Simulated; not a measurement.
# HgIO6H3F, a composed functional: a self-consistent calculation at fixed positions

Program: an electronic-structure code (development build), plane waves with its own PAW datasets. The cell is a crystal's, with a point defect. It was generated, and needn't be a real material.

## Input

Lengths are in Å, energies in eV and positions fractional. Keys for the starting density, mixing and convergence are left out.

```yaml
crystal:
  lattice:
    - [4.937458, -0.051917, -0.078808]
    - [2.351428, 5.058821, -0.225695]
    - [1.245297, 1.882305, 5.041731]
  atoms:
    - { symbol: Hg, position: [0.001115, 0.999441, 0.000508] }
    - { symbol: I, position: [0.519552, 0.524121, 0.482647] }
    - { symbol: O, position: [0.778888, 0.425037, 0.737094] }
    - { symbol: O, position: [0.542653, 0.889855, 0.316044] }
    - { symbol: O, position: [0.503291, 0.127304, 0.665962] }
    - { symbol: H, position: [0.691342, 0.129411, 0.69965] }
    - { symbol: O, position: [0.268978, 0.574845, 0.240156] }
    - { symbol: O, position: [0.873557, 0.3399, 0.273312] }
    - { symbol: H, position: [0.933911, 0.274514, 0.450629] }
    - { symbol: O, position: [0.172125, 0.66611, 0.708366] }
    - { symbol: H, position: [0.212365, 0.546068, 0.881908] }
    - { symbol: F, position: [0.765889, 0.677082, 0.949903] }
kpoints:
  mp_grid: { grid: [4, 4, 4], shift: [0.0, 0.5, 0.5] }
magnetization:
  spin_polarized: false
scf:
  occupations: { method: fermi_dirac }
  lower_state_search: "off"
hamiltonian:
  pseudopotentials: { kind: paw }
  xc: { exchange: r2scan, correlation: pbesol }
total_charge: -1
basis:
  ecutwfc: 500
```

## Result

- Free energy: -25635.5018 eV per cell, -2136.2918 eV per atom (its zero depends on the PAW datasets)
- Energy extrapolated to zero smearing: -25635.4974 eV per cell
- Valence electrons: 84
- k-points at the start of the run: 32
- Spin: not polarised

Electrons near each atom are the smooth valence density's integral over a sphere (radii in Å: Hg 1.40, I 1.40, O 0.95, H 0.66, F 0.96). The spheres may overlap, only waves up to 11 Å⁻¹ are summed, and the values aren't ionic charges.

| Atom | Electrons |
|---|---|
| Hg 1 | 18.38 |
| I 2 | 16.16 |
| O 3 | 5.74 |
| O 4 | 5.63 |
| O 5 | 5.80 |
| H 6 | 1.08 |
| O 7 | 5.75 |
| O 8 | 5.89 |
| H 9 | 1.11 |
| O 10 | 5.93 |
| H 11 | 1.09 |
| F 12 | 6.72 |

Long-wave Fourier components of the smooth valence density, as its integral over the cell times exp(-iG·r), in electrons:

| h k l | d, Å | Re | Im |
|---|---|---|---|
| 0 0 1 | 5.128 | 1.75 | 1.00 |
| 0 1 0 | 4.827 | -7.10 | 6.64 |
| 1 0 0 | 4.489 | 0.41 | 8.74 |
| 0 1 1 | 4.247 | 22.9 | 5.08 |
| 1 1 0 | 4.136 | 21.3 | -4.56 |
| 1 1 1 | 3.916 | -5.25 | -0.38 |
| 1 0 1 | 3.494 | 25.3 | 4.15 |
| 1 0 -1 | 3.272 | 29.4 | 1.32 |
| 0 1 -1 | 3.065 | 17.1 | 4.45 |
| 1 -1 0 | 2.810 | 6.54 | 0.53 |
| 1 1 -1 | 2.798 | 5.41 | 1.79 |
| 1 2 1 | 2.728 | 16.5 | -3.55 |
| 0 1 2 | 2.635 | 3.40 | 2.32 |
| 1 -1 -1 | 2.627 | -2.79 | -1.08 |

This state isn't known to be the ground state.
